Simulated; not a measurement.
# NiCl2, a composed functional: a self-consistent calculation at fixed positions

Program: an electronic-structure code (development build), plane waves with its own PAW datasets. The cell is strained, with displaced atoms. It was generated, and needn't be a real material.

## Input

Lengths are in Å, energies in eV and positions fractional. Keys for the starting density, mixing and convergence are left out.

```yaml
crystal:
  lattice:
    - [0.10609, -1.90821, 3.029093]
    - [1.007506, -1.634596, -3.020958]
    - [5.11525, 1.470848, 3.10818]
  atoms:
    - { symbol: Ni, position: [0.965603, 0.033068, 0.016937], spin: 2.0 }
    - { symbol: Cl, position: [0.742384, 0.232784, 0.754016], spin: 0.0 }
    - { symbol: Cl, position: [0.270453, 0.751749, 0.237178], spin: 0.0 }
kpoints:
  mp_grid: { grid: [6, 6, 3], shift: [0, 0, 0] }
magnetization:
  spin_polarized: true
scf:
  occupations: { method: fermi_dirac }
hamiltonian:
  pseudopotentials: { kind: paw }
  xc: { exchange: pbe, correlation: pbe, exx: { coeff: 0.369 } }
basis:
  ecutwfc: 420
```

## Result

- Free energy: -8002.7677 eV per cell, -2667.5892 eV per atom (its zero depends on the PAW datasets)
- Energy extrapolated to zero smearing: -8002.7677 eV per cell
- Valence electrons: 32
- k-points at the start of the run: 56
- Spin: collinear
- Total spin moment of the cell: about 2.0 μB

Electrons near each atom are the smooth valence density's integral over a sphere (radii in Å: Ni 1.38, Cl 1.28). The spheres may overlap, only waves up to 11 Å⁻¹ are summed, and the values aren't ionic charges. The spin moments are the program's own, from other spheres that don't overlap.

| Atom | Electrons | Spin moment, μB |
|---|---|---|
| Ni 1 | 16.96 | 1.77 |
| Cl 2 | 6.23 | 0.10 |
| Cl 3 | 6.28 | 0.09 |

Long-wave Fourier components of the smooth valence density, as its integral over the cell times exp(-iG·r), in electrons:

| h k l | d, Å | Re | Im |
|---|---|---|---|
| 0 0 1 | 5.736 | 16.7 | -1.65 |
| 0 1 0 | 3.122 | 13.8 | -2.79 |
| 1 0 0 | 3.099 | 12.6 | 2.94 |
| 1 -1 1 | 3.031 | 12.6 | 4.22 |
| 1 0 1 | 3.016 | 6.23 | 1.58 |
| 0 1 -1 | 2.977 | 6.37 | -1.51 |
| 0 0 2 | 2.868 | 6.36 | -3.15 |
| 1 -1 0 | 2.850 | 5.43 | 6.01 |
| 0 1 1 | 2.556 | 17.1 | -3.45 |
| 1 -1 2 | 2.538 | 17.3 | 2.41 |
| 1 0 -1 | 2.507 | 16.6 | 3.55 |
| 1 0 2 | 2.380 | 11.7 | 0.05 |
| 0 1 -2 | 2.332 | 10.9 | 0.05 |
| 1 -1 -1 | 2.246 | 9.40 | 5.86 |

This state isn't known to be the ground state.
